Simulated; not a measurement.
# S2Al2Ge2, r2SCAN: a self-consistent calculation at fixed positions

Program: an electronic-structure code (development build), plane waves with its own PAW datasets. The cell is a known structure type with other elements put in, at an estimated volume. It was generated, and needn't be a real material.

## Input

Lengths are in Å, energies in eV and positions fractional. Keys for the starting density, mixing and convergence are left out.

```yaml
crystal:
  lattice:
    - [4.112726, 0.0, 0.0]
    - [0.0, 4.112726, 0.0]
    - [0.0, 0.0, 6.234236]
  atoms:
    - { symbol: S, position: [0.0, 0.0, 0.0] }
    - { symbol: S, position: [0.5, 0.5, 0.0] }
    - { symbol: Al, position: [0.5, 0.0, 0.727] }
    - { symbol: Al, position: [0.0, 0.5, 0.273] }
    - { symbol: Ge, position: [0.5, 0.0, 0.28] }
    - { symbol: Ge, position: [0.0, 0.5, 0.72] }
kpoints:
  mp_grid: { grid: [5, 5, 3], shift: [0.5, 0.5, 0.0] }
magnetization:
  spin_polarized: false
scf:
  occupations: { method: fermi_dirac }
  lower_state_search: "off"
hamiltonian:
  pseudopotentials: { kind: paw }
  xc: r2scan
basis:
  ecutwfc: 500
```

## Result

- Free energy: -11495.3581 eV per cell, -1915.8930 eV per atom (its zero depends on the PAW datasets)
- Energy extrapolated to zero smearing: -11495.3070 eV per cell
- Valence electrons: 46
- k-points at the start of the run: 12
- Spin: not polarised

Electrons near each atom are the smooth valence density's integral over a sphere (radii in Å: S 1.32, Al 1.40, Ge 1.40). The spheres may overlap, only waves up to 11 Å⁻¹ are summed, and the values aren't ionic charges.

| Atom | Electrons |
|---|---|
| S 1 | 5.45 |
| S 2 | 5.45 |
| Al 3 | 1.93 |
| Al 4 | 1.93 |
| Ge 5 | 12.72 |
| Ge 6 | 12.72 |

Long-wave Fourier components of the smooth valence density, as its integral over the cell times exp(-iG·r), in electrons:

| h k l | d, Å | Re | Im |
|---|---|---|---|
| 0 0 1 | 6.234 | 4.58 | 0.00 |
| 0 1 1 | 3.433 | 0.00 | -18.8 |
| 0 1 -1 | 3.433 | 0.00 | 18.8 |
| 1 0 1 | 3.433 | 0.00 | 18.8 |
| 1 0 -1 | 3.433 | 0.00 | -18.8 |
| 0 0 2 | 3.117 | -13.6 | 0.00 |
| 1 1 0 | 2.908 | -14.6 | 0.00 |
| 1 -1 0 | 2.908 | -14.6 | 0.00 |
| 1 1 1 | 2.635 | 7.48 | 0.00 |
| 1 1 -1 | 2.635 | 7.48 | 0.00 |
| 1 -1 1 | 2.635 | 7.48 | 0.00 |
| 1 -1 -1 | 2.635 | 7.48 | 0.00 |
| 0 1 2 | 2.484 | 0.00 | 6.29 |
| 0 1 -2 | 2.484 | 0.00 | -6.29 |

This state isn't known to be the ground state.
